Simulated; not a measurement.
# CH2, PBE: a self-consistent calculation at fixed positions

Program: an electronic-structure code (development build), plane waves with its own PAW datasets. The system is an isolated atom, molecule or cluster in a periodic box.

## Input

Lengths are in Å, energies in eV and positions fractional. Keys for the starting density, mixing and convergence are left out.

```yaml
crystal:
  lattice:
    - [9.977097, 0.0, 0.0]
    - [0.0, 10.101698, 0.0]
    - [0.0, 0.0, 10.986]
  atoms:
    - { symbol: C, position: [0.533970845, 0.526199319, 0.483416683], spin: 2.0 }
    - { symbol: H, position: [0.466029155, 0.4532708, 0.434361217] }
    - { symbol: H, position: [0.500885272, 0.5467292, 0.565638783] }
kpoints:
  mp_grid: { grid: [1, 1, 1], shift: [0.0, 0.0, 0.0] }
magnetization:
  spin_polarized: true
scf:
  occupations: { method: fermi_dirac, width: 0.0104 }
hamiltonian:
  pseudopotentials: { kind: paw }
  xc: pbe
basis:
  ecutwfc: 420
```

## Result

- Free energy: -278.2286 eV per cell, -92.7429 eV per atom (its zero depends on the PAW datasets)
- Energy extrapolated to zero smearing: -278.2286 eV per cell
- Valence electrons: 6
- k-points at the start of the run: 1
- Spin: collinear
- Total spin moment of the cell: about 2.0 μB

Electrons near each atom are the smooth valence density's integral over a sphere (radii in Å: C 1.06, H 0.66). The spheres may overlap, only waves up to 11 Å⁻¹ are summed, and the values aren't ionic charges. The spin moments are the program's own, from other spheres that don't overlap.

| Atom | Electrons | Spin moment, μB |
|---|---|---|
| C 1 | 3.83 | 0.28 |
| H 2 | 0.80 | 0.01 |
| H 3 | 1.01 | 0.01 |

Long-wave Fourier components of the smooth valence density, as its integral over the cell times exp(-iG·r), in electrons:

| h k l | d, Å | Re | Im |
|---|---|---|---|
| 0 0 1 | 10.986 | -5.58 | -0.43 |
| 0 1 0 | 10.102 | -5.57 | 0.65 |
| 1 0 0 | 9.977 | -5.59 | 0.67 |
| 0 1 1 | 7.436 | 5.07 | -0.22 |
| 0 1 -1 | 7.436 | 5.30 | -1.01 |
| 1 0 1 | 7.386 | 5.21 | -0.25 |
| 1 0 -1 | 7.386 | 5.20 | -1.03 |
| 1 1 0 | 7.098 | 5.03 | -1.22 |
| 1 -1 0 | 7.098 | 5.35 | -0.02 |
| 1 1 1 | 5.962 | -4.58 | 0.83 |
| 1 1 -1 | 5.962 | -4.80 | 1.50 |
| 1 -1 1 | 5.962 | -5.10 | -0.36 |
| 1 -1 -1 | 5.962 | -4.87 | 0.41 |
| 0 0 2 | 5.493 | 4.50 | 0.72 |

This state isn't known to be the ground state.
